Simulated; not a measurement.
# Sr16O16, r2SCAN +U: a self-consistent calculation at fixed positions

Program: an electronic-structure code (development build), plane waves with its own PAW datasets. The cell is a crystal's, with a point defect. It was generated, and needn't be a real material.

## Input

Lengths are in Å, energies in eV and positions fractional. Keys for the starting density, mixing and convergence are left out.

```yaml
crystal:
  lattice:
    - [-5.20994478, 5.20994478, 5.20994478]
    - [5.20994478, -5.20994478, 5.20994478]
    - [5.20994478, 5.20994478, -5.20994478]
  atoms:
    - { symbol: Sr, position: [0.991319674, 0.991319674, 0.0] }
    - { symbol: Sr, position: [0.991319674, 0.25, 0.741319674] }
    - { symbol: Sr, position: [0.0, 0.5, 0.5] }
    - { symbol: Sr, position: [0.0, 0.75, 0.25] }
    - { symbol: Sr, position: [0.25, 0.991319674, 0.741319674] }
    - { symbol: Sr, position: [0.25, 0.25, 0.5] }
    - { symbol: Sr, position: [0.25, 0.508680326, 0.258680326] }
    - { symbol: Sr, position: [0.25, 0.75, 0.0] }
    - { symbol: Sr, position: [0.5, 0.0, 0.5] }
    - { symbol: Sr, position: [0.508680326, 0.25, 0.258680326] }
    - { symbol: Sr, position: [0.508680326, 0.508680326, 0.0] }
    - { symbol: Sr, position: [0.5, 0.75, 0.75] }
    - { symbol: Sr, position: [0.75, 0.0, 0.25] }
    - { symbol: Sr, position: [0.75, 0.25, 0.0] }
    - { symbol: Sr, position: [0.75, 0.5, 0.75] }
    - { symbol: Sr, position: [0.75, 0.75, 0.5] }
    - { symbol: O, position: [0.5, 0.5, 0.5] }
    - { symbol: O, position: [0.5, 0.75, 0.25] }
    - { symbol: O, position: [0.5, 0.0, 0.0] }
    - { symbol: O, position: [0.5, 0.25, 0.75] }
    - { symbol: O, position: [0.75, 0.5, 0.25] }
    - { symbol: O, position: [0.75, 0.75, 0.0] }
    - { symbol: O, position: [0.75, 0.0, 0.75] }
    - { symbol: O, position: [0.75, 0.25, 0.5] }
    - { symbol: O, position: [0.0, 0.5, 0.0] }
    - { symbol: O, position: [0.0, 0.75, 0.75] }
    - { symbol: O, position: [0.0, 0.0, 0.5] }
    - { symbol: O, position: [0.0, 0.25, 0.25] }
    - { symbol: O, position: [0.25, 0.5, 0.75] }
    - { symbol: O, position: [0.25, 0.75, 0.5] }
    - { symbol: O, position: [0.25, 0.0, 0.25] }
    - { symbol: O, position: [0.25, 0.25, 0.0], spin: 1.0 }
kpoints:
  mp_grid: { grid: [3, 3, 3], shift: [0.0, 0.0, 0.0] }
magnetization:
  spin_polarized: true
scf:
  occupations: { method: fermi_dirac, width: 0.037 }
hamiltonian:
  pseudopotentials: { kind: paw }
  xc: r2scan
  hubbard:
    projectors: all-electron-ortho-atomic
    sites: [{ species: O, l: p, u_eff: 8.29 }]
basis:
  ecutwfc: 500
total_charge: 1
```

## Result

- Free energy: -66012.3581 eV per cell, -2062.8862 eV per atom (its zero depends on the PAW datasets)
- Energy extrapolated to zero smearing: -66012.3581 eV per cell
- Valence electrons: 255
- k-points at the start of the run: 14 (the crystal's symmetry wasn't imposed)
- Spin: collinear

Electrons near each atom are the smooth valence density's integral over a sphere (radii in Å: Sr 1.40, O 0.95). The spheres may overlap, only waves up to 11 Å⁻¹ are summed, and the values aren't ionic charges. The spin moments are the program's own, from other spheres that don't overlap.

| Atom | Electrons | Spin moment, μB |
|---|---|---|
| Sr 1 | 8.04 | 0.01 |
| Sr 2 | 8.05 | 0.00 |
| Sr 3 | 8.05 | 0.00 |
| Sr 4 | 8.05 | 0.00 |
| Sr 5 | 8.05 | 0.00 |
| Sr 6 | 8.05 | 0.00 |
| Sr 7 | 8.05 | 0.00 |
| Sr 8 | 8.05 | 0.00 |
| Sr 9 | 8.05 | 0.00 |
| Sr 10 | 8.05 | 0.00 |
| Sr 11 | 8.04 | 0.01 |
| Sr 12 | 8.05 | 0.00 |
| Sr 13 | 8.05 | 0.00 |
| Sr 14 | 8.05 | 0.00 |
| Sr 15 | 8.05 | 0.00 |
| Sr 16 | 8.05 | 0.00 |
| O 17 | 5.75 | 0.00 |
| O 18 | 5.75 | 0.00 |
| O 19 | 5.75 | 0.00 |
| O 20 | 5.75 | 0.00 |
| O 21 | 5.75 | 0.00 |
| O 22 | 5.77 | 0.01 |
| O 23 | 5.75 | 0.00 |
| O 24 | 5.77 | 0.00 |
| O 25 | 5.75 | 0.00 |
| O 26 | 5.75 | 0.00 |
| O 27 | 5.75 | 0.00 |
| O 28 | 5.75 | 0.00 |
| O 29 | 5.75 | 0.00 |
| O 30 | 5.77 | 0.00 |
| O 31 | 5.75 | 0.00 |
| O 32 | 5.48 | 0.92 |

Long-wave Fourier components of the smooth valence density, as its integral over the cell times exp(-iG·r), in electrons:

| h k l | d, Å | Re | Im |
|---|---|---|---|
| 1 0 -1 | 7.368 | 0.00 | 2.13 |
| 1 -1 0 | 7.368 | -2.18 | 0.00 |
| 0 0 1 | 7.368 | -2.18 | 0.00 |
| 0 1 0 | 7.368 | 0.00 | 2.13 |
| 0 1 -1 | 7.368 | 0.00 | 2.13 |
| 1 0 0 | 7.368 | 0.00 | 2.13 |
| 1 -1 -1 | 5.210 | -0.47 | 0.00 |
| 1 1 -1 | 5.210 | 0.32 | 0.00 |
| 1 -1 1 | 5.210 | -0.47 | 0.00 |
| 1 1 -2 | 4.254 | 1.63 | 0.00 |
| 2 0 -1 | 4.254 | 1.63 | 0.00 |
| 2 -1 0 | 4.254 | 0.00 | 1.71 |
| 2 -1 -1 | 4.254 | 0.00 | 1.71 |
| 0 1 1 | 4.254 | 0.00 | 1.71 |

This state isn't known to be the ground state.
